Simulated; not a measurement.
# Sm2Cs2Se6Zn2, PBE: a self-consistent calculation at fixed positions

Program: an electronic-structure code (development build), plane waves with its own PAW datasets. The cell is strained, with displaced atoms. It was generated, and needn't be a real material.

## Input

Lengths are in Å, energies in eV and positions fractional. Keys for the starting density, mixing and convergence are left out.

```yaml
crystal:
  lattice:
    - [4.198593, -0.010157, -0.014861]
    - [2.118374, -7.983903, 0.043499]
    - [0.039344, 0.071786, -11.224391]
  atoms:
    - { symbol: Sm, position: [0.953334, 0.991683, 0.010642] }
    - { symbol: Sm, position: [0.023579, 0.013512, 0.494572] }
    - { symbol: Cs, position: [0.790894, 0.525803, 0.750465] }
    - { symbol: Cs, position: [0.259943, 0.494969, 0.239905] }
    - { symbol: Se, position: [0.477321, 0.230911, 0.923494] }
    - { symbol: Se, position: [0.592415, 0.761851, 0.453745] }
    - { symbol: Se, position: [0.656848, 0.73384, 0.065916] }
    - { symbol: Se, position: [0.353804, 0.285859, 0.562692] }
    - { symbol: Se, position: [0.084644, 0.901019, 0.742121] }
    - { symbol: Se, position: [0.887847, 0.120072, 0.280207] }
    - { symbol: Zn, position: [0.392822, 0.087534, 0.713611] }
    - { symbol: Zn, position: [0.548174, 0.941463, 0.255954] }
kpoints:
  mp_grid: { grid: [5, 3, 2], shift: [0.0, 0.0, 0.0] }
magnetization:
  spin_polarized: false
scf:
  occupations: { method: fermi_dirac }
  lower_state_search: "off"
hamiltonian:
  pseudopotentials: { kind: paw }
  xc: pbe
basis:
  ecutwfc: 420
```

## Result

- Free energy: -67288.5787 eV per cell, -5607.3816 eV per atom (its zero depends on the PAW datasets)
- Energy extrapolated to zero smearing: -67287.7496 eV per cell
- Valence electrons: 170
- k-points at the start of the run: 16
- Spin: not polarised

Electrons near each atom are the smooth valence density's integral over a sphere (radii in Å: Sm 1.40, Cs 1.40, Se 1.40, Zn 1.40). The spheres may overlap, only waves up to 11 Å⁻¹ are summed, and the values aren't ionic charges.

| Atom | Electrons |
|---|---|
| Sm 1 | 13.69 |
| Sm 2 | 13.76 |
| Cs 3 | 6.71 |
| Cs 4 | 6.69 |
| Se 5 | 15.05 |
| Se 6 | 15.00 |
| Se 7 | 15.01 |
| Se 8 | 15.04 |
| Se 9 | 15.10 |
| Se 10 | 15.19 |
| Zn 11 | 11.37 |
| Zn 12 | 11.21 |

Long-wave Fourier components of the smooth valence density, as the integral over the cell of the density times exp(-iG·r), in electrons:

| h k l | d, Å | Re | Im |
|---|---|---|---|
| 0 0 1 | 11.223 | -7.49 | 0.96 |
| 0 1 0 | 7.978 | 55.0 | -2.49 |
| 0 1 -1 | 6.542 | -15.5 | 5.19 |
| 0 1 1 | 6.464 | 8.77 | 2.93 |
| 0 0 2 | 5.612 | 5.58 | -2.70 |
| 0 1 -2 | 4.618 | -10.1 | -0.32 |
| 0 1 2 | 4.563 | 1.66 | 8.46 |
| 1 1 0 | 4.065 | -3.64 | 4.29 |
| 1 0 0 | 4.055 | -12.0 | 5.81 |
| 0 2 0 | 3.989 | -2.26 | -2.76 |
| 1 1 1 | 3.827 | -5.79 | 9.83 |
| 1 0 1 | 3.826 | 24.0 | 15.7 |
| 1 1 -1 | 3.818 | 9.91 | 11.7 |
| 1 0 -1 | 3.802 | -26.1 | 14.2 |

This state isn't known to be the ground state. Spin polarisation was switched off, and a magnetic state may lie much lower.
